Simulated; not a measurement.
# Na8C8, PBE: a self-consistent calculation at fixed positions

Program: an electronic-structure code (development build), plane waves with its own PAW datasets. The cell is disordered. It was generated, and needn't be a real material.

## Input

Lengths are in Å, energies in eV and positions fractional. Keys for the starting density, mixing and convergence are left out.

```yaml
crystal:
  lattice:
    - [7.722065, -0.762004, -0.250621]
    - [0.135485, 6.156558, -0.995931]
    - [0.356135, -1.250883, 7.086712]
  atoms:
    - { symbol: Na, position: [0.302036, 0.428918, 0.569292] }
    - { symbol: Na, position: [0.049462, 0.498221, 0.126709] }
    - { symbol: Na, position: [0.454718, 0.483144, 0.069833] }
    - { symbol: Na, position: [0.921682, 0.73778, 0.833787] }
    - { symbol: Na, position: [0.847283, 0.099001, 0.250872] }
    - { symbol: Na, position: [0.092871, 0.950522, 0.519168] }
    - { symbol: Na, position: [0.682817, 0.581617, 0.445848] }
    - { symbol: Na, position: [0.364946, 0.955482, 0.846866] }
    - { symbol: C, position: [0.656596, 0.008927, 0.640855] }
    - { symbol: C, position: [0.912412, 0.21755, 0.802903] }
    - { symbol: C, position: [0.551379, 0.975192, 0.37709] }
    - { symbol: C, position: [0.566373, 0.625588, 0.793771] }
    - { symbol: C, position: [0.994034, 0.484894, 0.478738] }
    - { symbol: C, position: [0.37275, 0.748952, 0.413635] }
    - { symbol: C, position: [0.524113, 0.143759, 0.18534] }
    - { symbol: C, position: [0.681725, 0.342444, 0.787636] }
kpoints:
  mp_grid: { grid: [3, 3, 3], shift: [0.0, 0.5, 0.0] }
magnetization:
  spin_polarized: false
scf:
  occupations: { method: fermi_dirac, width: 0.0105 }
  lower_state_search: "off"
hamiltonian:
  pseudopotentials: { kind: paw }
  xc: pbe
basis:
  ecutwfc: 420
```

## Result

- Free energy: -13867.3650 eV per cell, -866.7103 eV per atom (its zero depends on the PAW datasets)
- Energy extrapolated to zero smearing: -13867.3627 eV per cell
- Valence electrons: 104
- k-points at the start of the run: 14
- Spin: not polarised

Electrons near each atom are the smooth valence density's integral over a sphere (radii in Å: Na 1.40, C 1.06). The spheres may overlap, only waves up to 11 Å⁻¹ are summed, and the values aren't ionic charges.

| Atom | Electrons |
|---|---|
| Na 1 | 8.28 |
| Na 2 | 8.27 |
| Na 3 | 8.32 |
| Na 4 | 8.25 |
| Na 5 | 8.28 |
| Na 6 | 8.28 |
| Na 7 | 8.33 |
| Na 8 | 8.25 |
| C 9 | 3.14 |
| C 10 | 3.12 |
| C 11 | 3.20 |
| C 12 | 3.17 |
| C 13 | 3.17 |
| C 14 | 3.19 |
| C 15 | 3.14 |
| C 16 | 3.19 |

Long-wave Fourier components of the smooth valence density, as its integral over the cell times exp(-iG·r), in electrons:

| h k l | d, Å | Re | Im |
|---|---|---|---|
| 1 0 0 | 7.744 | -2.53 | 3.89 |
| 0 0 1 | 6.808 | -8.79 | 3.01 |
| 0 1 0 | 5.883 | -7.34 | 4.52 |
| 0 1 -1 | 5.408 | 3.93 | -7.49 |
| 1 0 1 | 5.144 | 1.21 | -0.55 |
| 1 0 -1 | 5.082 | -5.19 | 1.51 |
| 1 -1 0 | 4.832 | 0.44 | 1.38 |
| 1 -1 1 | 4.580 | 4.72 | 2.17 |
| 1 1 0 | 4.550 | 4.56 | 2.53 |
| 1 1 -1 | 4.301 | -7.91 | 8.11 |
| 2 0 0 | 3.872 | 13.3 | 8.30 |
| 0 1 1 | 3.871 | -11.4 | 0.85 |
| 1 -1 -1 | 3.510 | -20.7 | -5.99 |
| 0 1 -2 | 3.478 | -1.06 | -7.33 |

This state isn't known to be the ground state.
